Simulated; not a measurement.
# Au9In9La9, a composed functional: a self-consistent calculation at fixed positions

Program: an electronic-structure code (development build), plane waves with its own PAW datasets. The cell is a slab in vacuum. It was generated, and needn't be a real material.

## Input

Lengths are in Å, energies in eV and positions fractional. Keys for the starting density, mixing and convergence are left out.

```yaml
crystal:
  lattice:
    - [4.221601, 0.0, 0.0]
    - [-0.204838, -13.032547, 0.0]
    - [0.0, 0.0, 23.140505]
  atoms:
    - { symbol: Au, position: [0.50278, 0.94472, 0.014761] }
    - { symbol: Au, position: [0.488012, 0.438225, 0.178054] }
    - { symbol: Au, position: [0.483889, 0.923177, 0.338643] }
    - { symbol: In, position: [0.997281, 0.82707, 0.057311] }
    - { symbol: In, position: [0.068493, 0.314602, 0.210791] }
    - { symbol: In, position: [0.025643, 0.787443, 0.365018] }
    - { symbol: In, position: [0.968042, 0.447227, 0.09155] }
    - { symbol: In, position: [0.997725, 0.930165, 0.256817] }
    - { symbol: In, position: [0.051062, 0.416405, 0.422325] }
    - { symbol: In, position: [0.028187, 0.063856, 0.069037] }
    - { symbol: In, position: [0.970809, 0.562825, 0.207034] }
    - { symbol: In, position: [0.976474, 0.0501, 0.393435] }
    - { symbol: Au, position: [0.044217, 0.61865, 0.016038] }
    - { symbol: Au, position: [0.029776, 0.084255, 0.174978] }
    - { symbol: Au, position: [0.010005, 0.601873, 0.344164] }
    - { symbol: Au, position: [0.027646, 0.276654, 0.01359] }
    - { symbol: Au, position: [0.041243, 0.771668, 0.172956] }
    - { symbol: Au, position: [0.036203, 0.275019, 0.341494] }
    - { symbol: La, position: [0.49184, 0.669182, 0.115594] }
    - { symbol: La, position: [0.542722, 0.126927, 0.272486] }
    - { symbol: La, position: [0.510738, 0.627582, 0.434409] }
    - { symbol: La, position: [0.585392, 0.947504, 0.143697] }
    - { symbol: La, position: [0.530803, 0.430368, 0.308679] }
    - { symbol: La, position: [0.491641, 0.916604, 0.474271] }
    - { symbol: La, position: [0.506877, 0.234877, 0.112241] }
    - { symbol: La, position: [0.524597, 0.730004, 0.26557] }
    - { symbol: La, position: [0.570473, 0.193641, 0.43832] }
kpoints:
  mp_grid: { grid: [4, 2, 1], shift: [0.5, 0.5, 0.0] }
magnetization:
  spin_polarized: false
scf:
  occupations: { method: fermi_dirac }
  lower_state_search: "off"
hamiltonian:
  pseudopotentials: { kind: paw }
  xc: { exchange: rpw86, correlation: pbe }
basis:
  ecutwfc: 420
```

## Result

- Free energy: -226642.2663 eV per cell, -8394.1580 eV per atom (its zero depends on the PAW datasets)
- Energy extrapolated to zero smearing: -226641.9370 eV per cell
- Valence electrons: 387
- k-points at the start of the run: 4
- Spin: not polarised

Electrons near each atom are the smooth valence density's integral over a sphere (radii in Å: Au 1.40, In 1.40, La 1.40). The spheres may overlap, only waves up to 11 Å⁻¹ are summed, and the values aren't ionic charges.

| Atom | Electrons |
|---|---|
| Au 1 | 17.81 |
| Au 2 | 18.10 |
| Au 3 | 18.00 |
| In 4 | 11.62 |
| In 5 | 11.69 |
| In 6 | 11.76 |
| In 7 | 11.49 |
| In 8 | 11.70 |
| In 9 | 11.55 |
| In 10 | 11.74 |
| In 11 | 11.68 |
| In 12 | 11.66 |
| Au 13 | 17.74 |
| Au 14 | 18.20 |
| Au 15 | 18.06 |
| Au 16 | 17.73 |
| Au 17 | 18.15 |
| Au 18 | 17.97 |
| La 19 | 8.38 |
| La 20 | 8.25 |
| La 21 | 8.21 |
| La 22 | 8.48 |
| La 23 | 8.28 |
| La 24 | 8.18 |
| La 25 | 8.27 |
| La 26 | 8.34 |
| La 27 | 8.26 |

Long-wave Fourier components of the smooth valence density, as its integral over the cell times exp(-iG·r), in electrons:

| h k l | d, Å | Re | Im |
|---|---|---|---|
| 0 0 1 | 23.140 | 47.7 | -245 |
| 0 1 0 | 13.033 | 12.6 | 10.2 |
| 0 0 2 | 11.570 | -7.32 | -10.2 |
| 0 1 1 | 11.355 | 8.47 | -0.49 |
| 0 1 -1 | 11.355 | -3.72 | 4.59 |
| 0 1 2 | 8.652 | 9.65 | -0.17 |
| 0 1 -2 | 8.652 | 11.2 | -0.74 |
| 0 0 3 | 7.713 | 37.8 | -67.3 |
| 0 1 3 | 6.638 | 8.52 | 2.63 |
| 0 1 -3 | 6.638 | 9.41 | 13.7 |
| 0 2 0 | 6.516 | 11.8 | 15.1 |
| 0 2 1 | 6.272 | 9.68 | -8.25 |
| 0 2 -1 | 6.272 | -11.4 | 8.20 |
| 0 0 4 | 5.785 | -13.7 | -3.22 |

This state isn't known to be the ground state.
